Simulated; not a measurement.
# S8Mg2Bi4Cu2, RPBE: a self-consistent calculation at fixed positions

Program: an electronic-structure code (development build), plane waves with its own PAW datasets. The cell is a known structure type with other elements put in, at an estimated volume. It was generated, and needn't be a real material.

## Input

Lengths are in Å, energies in eV and positions fractional. Keys for the starting density, mixing and convergence are left out.

```yaml
crystal:
  lattice:
    - [3.85029711, 0.0, 0.0]
    - [1.92514806, -6.71745855, 0.0]
    - [0.0, 0.0, -13.77145138]
  atoms:
    - { symbol: S, position: [0.2542, 0.4916, 0.6383] }
    - { symbol: S, position: [0.7458, 0.5084, 0.1383] }
    - { symbol: Mg, position: [0.1073, 0.7854, 0.0] }
    - { symbol: Mg, position: [0.8927, 0.2146, 0.5] }
    - { symbol: S, position: [0.0059, 0.9882, 0.7649] }
    - { symbol: S, position: [0.9941, 0.0118, 0.2649] }
    - { symbol: S, position: [0.2576, 0.4848, 0.3566] }
    - { symbol: S, position: [0.7424, 0.5152, 0.8566] }
    - { symbol: Bi, position: [0.37843, 0.24314, 0.81339] }
    - { symbol: Bi, position: [0.62157, 0.75686, 0.31339] }
    - { symbol: Bi, position: [0.64671, 0.70658, 0.70381] }
    - { symbol: Bi, position: [0.35329, 0.29342, 0.20381] }
    - { symbol: S, position: [0.4147, 0.1706, 0.9883] }
    - { symbol: S, position: [0.5853, 0.8294, 0.4883] }
    - { symbol: Cu, position: [0.1556, 0.6888, 0.5101] }
    - { symbol: Cu, position: [0.8444, 0.3112, 0.0101] }
kpoints:
  mp_grid: { grid: [5, 3, 2], shift: [0.0, 0.5, 0.0] }
magnetization:
  spin_polarized: false
scf:
  occupations: { method: fermi_dirac }
  lower_state_search: "off"
hamiltonian:
  pseudopotentials: { kind: paw }
  xc: rpbe
basis:
  ecutwfc: 420
```

## Result

- Free energy: -74007.2765 eV per cell, -4625.4548 eV per atom (its zero depends on the PAW datasets)
- Energy extrapolated to zero smearing: -74007.1660 eV per cell
- Valence electrons: 166
- k-points at the start of the run: 16
- Spin: not polarised

Electrons near each atom are the smooth valence density's integral over a sphere (radii in Å: S 1.32, Mg 1.40, Bi 1.40, Cu 1.40). The spheres may overlap, only waves up to 11 Å⁻¹ are summed, and the values aren't ionic charges.

| Atom | Electrons |
|---|---|
| S 1 | 5.50 |
| S 2 | 5.50 |
| Mg 3 | 8.55 |
| Mg 4 | 8.55 |
| S 5 | 5.37 |
| S 6 | 5.37 |
| S 7 | 5.46 |
| S 8 | 5.46 |
| Bi 9 | 12.84 |
| Bi 10 | 12.84 |
| Bi 11 | 12.86 |
| Bi 12 | 12.86 |
| S 13 | 5.62 |
| S 14 | 5.62 |
| Cu 15 | 19.07 |
| Cu 16 | 19.07 |

Long-wave Fourier components of the smooth valence density, as its integral over the cell times exp(-iG·r), in electrons:

| h k l | d, Å | Re | Im |
|---|---|---|---|
| 0 0 2 | 6.886 | 9.90 | 3.08 |
| 0 1 0 | 6.718 | -20.5 | 0.00 |
| 0 1 1 | 6.037 | -2.55 | -39.5 |
| 0 1 -1 | 6.037 | 2.55 | -39.5 |
| 0 1 2 | 4.808 | -5.58 | 8.01 |
| 0 1 -2 | 4.808 | -5.58 | -8.01 |
| 0 1 3 | 3.790 | 1.04 | 10.8 |
| 0 1 -3 | 3.790 | -1.04 | 10.8 |
| 1 0 0 | 3.701 | 4.82 | 0.00 |
| 1 1 0 | 3.701 | 4.82 | 0.00 |
| 1 0 1 | 3.574 | -0.26 | 12.4 |
| 1 0 -1 | 3.574 | 0.26 | 12.4 |
| 1 1 1 | 3.574 | 0.26 | -12.4 |
| 1 1 -1 | 3.574 | -0.26 | -12.4 |

This state isn't known to be the ground state.
